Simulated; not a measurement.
# Se2Ge2Ta2, ωPBEh: a self-consistent calculation at fixed positions

Program: an electronic-structure code (development build), plane waves with its own PAW datasets. The cell is a known structure type with other elements put in, then strained and with its atoms displaced. It was generated, and needn't be a real material.

## Input

Lengths are in Å, energies in eV and positions fractional. Keys for the starting density, mixing and convergence are left out.

```yaml
crystal:
  lattice:
    - [3.575364, -0.07238, 0.004743]
    - [-0.07238, 3.65331, -0.066549]
    - [0.010541, -0.147886, 8.178817]
  atoms:
    - { symbol: Se, position: [0.042406, 0.553658, 0.635507] }
    - { symbol: Se, position: [0.50209, 0.016692, 0.381309] }
    - { symbol: Ge, position: [0.012256, 0.08338, 0.009343] }
    - { symbol: Ge, position: [0.526501, 0.511516, 0.006863] }
    - { symbol: Ta, position: [0.997182, 0.569619, 0.245061] }
    - { symbol: Ta, position: [0.453546, 0.050264, 0.734295] }
kpoints:
  mp_grid: { grid: [3, 3, 1], shift: [0, 0, 0] }
magnetization:
  spin_polarized: false
scf:
  occupations: { method: fermi_dirac }
hamiltonian:
  pseudopotentials: { kind: paw }
  xc: wpbeh
basis:
  ecutwfc: 420
```

## Result

The hybrid ran on the mesh above. Its free energy and density were then corrected to a 5×5×3 mesh, by adding the change that a PBE run showed between the two meshes.

- Free energy: -39379.0528 eV per cell, -6563.1755 eV per atom (its zero depends on the PAW datasets)
- Valence electrons: 86
- k-points at the start of the run: 5
- Spin: not polarised

Electrons near each atom are the smooth valence density's integral over a sphere (radii in Å: Se 1.40, Ge 1.40, Ta 1.40). The spheres may overlap, only waves up to 11 Å⁻¹ are summed, and the values aren't ionic charges.

| Atom | Electrons |
|---|---|
| Se 1 | 15.35 |
| Se 2 | 15.20 |
| Ge 3 | 13.44 |
| Ge 4 | 13.44 |
| Ta 5 | 11.19 |
| Ta 6 | 11.14 |

Long-wave Fourier components of the smooth valence density, as its integral over the cell times exp(-iG·r), in electrons:

| h k l | d, Å | Re | Im |
|---|---|---|---|
| 0 0 1 | 8.175 | 4.57 | -0.27 |
| 0 0 2 | 4.087 | 4.49 | -4.47 |
| 0 1 0 | 3.649 | -0.48 | -0.89 |
| 1 0 0 | 3.573 | 0.04 | -4.25 |
| 0 1 -1 | 3.378 | -4.98 | -3.18 |
| 0 1 1 | 3.288 | -2.12 | -8.36 |
| 1 0 1 | 3.276 | 6.84 | 4.95 |
| 1 0 -1 | 3.272 | -2.51 | 1.02 |
| 0 1 -2 | 2.772 | -3.15 | -24.3 |
| 0 0 3 | 2.725 | 33.6 | -4.97 |
| 1 0 2 | 2.692 | -5.36 | -16.7 |
| 1 0 -2 | 2.688 | 0.73 | 22.1 |
| 0 1 2 | 2.675 | 4.34 | 13.6 |
| 1 -1 0 | 2.606 | -12.1 | -4.15 |

This state isn't known to be the ground state.
